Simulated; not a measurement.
# S3SmCr, PBE +U: a self-consistent calculation at fixed positions

Program: an electronic-structure code (development build), plane waves with its own PAW datasets. The cell is a known structure type with other elements put in, at an estimated volume. It was generated, and needn't be a real material.

## Input

Lengths are in Å, energies in eV and positions fractional. Keys for the starting density, mixing and convergence are left out.

```yaml
crystal:
  lattice:
    - [4.52253291, 0.0, 0.0]
    - [0.0, 4.52253291, 0.0]
    - [0.0, 0.0, 4.52253291]
  atoms:
    - { symbol: S, position: [0.5, 0.5, 0.0] }
    - { symbol: S, position: [0.0, 0.5, 0.5] }
    - { symbol: S, position: [0.5, 0.0, 0.5] }
    - { symbol: Sm, position: [0.0, 0.0, 0.0] }
    - { symbol: Cr, position: [0.5, 0.5, 0.5] }
kpoints:
  mp_grid: { grid: [4, 4, 4], shift: [0.0, 0.0, 0.0] }
magnetization:
  spin_polarized: true
scf:
  occupations: { method: fermi_dirac }
hamiltonian:
  pseudopotentials: { kind: paw }
  xc: pbe
  hubbard:
    projectors: all-electron-ortho-atomic
    sites:
      - { species: Cr, l: d, u_eff: 6.61 }
      - { species: Sm, l: f, u_eff: 3.76 }
basis:
  ecutwfc: 420
```

## Result

- Free energy: -14328.4363 eV per cell, -2865.6873 eV per atom (its zero depends on the PAW datasets)
- Energy extrapolated to zero smearing: -14328.3861 eV per cell
- Valence electrons: 48
- k-points at the start of the run: 36 (the crystal's symmetry wasn't imposed)
- Spin: collinear
- Total spin moment of the cell: about 8.4 μB

Electrons near each atom are the smooth valence density's integral over a sphere (radii in Å: S 1.32, Sm 1.40, Cr 1.40). The spheres may overlap, only waves up to 11 Å⁻¹ are summed, and the values aren't ionic charges. The spin moments are the program's own, from other spheres that don't overlap.

| Atom | Electrons | Spin moment, μB |
|---|---|---|
| S 1 | 5.51 | -0.15 |
| S 2 | 5.51 | -0.16 |
| S 3 | 5.52 | -0.14 |
| Sm 4 | 13.56 | 5.56 |
| Cr 5 | 13.98 | 2.89 |

Long-wave Fourier components of the smooth valence density, as its integral over the cell times exp(-iG·r), in electrons:

| h k l | d, Å | Re | Im |
|---|---|---|---|
| 0 0 1 | 4.522 | -3.98 | 0.00 |
| 0 1 0 | 4.522 | -3.97 | 0.00 |
| 1 0 0 | 4.522 | -3.99 | 0.00 |
| 0 1 1 | 3.198 | 15.9 | 0.00 |
| 0 1 -1 | 3.198 | 15.9 | 0.00 |
| 1 0 1 | 3.198 | 15.9 | 0.00 |
| 1 0 -1 | 3.198 | 15.9 | 0.00 |
| 1 1 0 | 3.198 | 15.9 | 0.00 |
| 1 -1 0 | 3.198 | 15.9 | 0.00 |
| 1 1 1 | 2.611 | 5.10 | 0.00 |
| 1 1 -1 | 2.611 | 5.10 | 0.00 |
| 1 -1 1 | 2.611 | 5.10 | 0.00 |
| 1 -1 -1 | 2.611 | 5.10 | 0.00 |
| 0 0 2 | 2.261 | 17.8 | 0.00 |

This state isn't known to be the ground state. An open f shell has many self-consistent states, and a run often ends in a higher one.
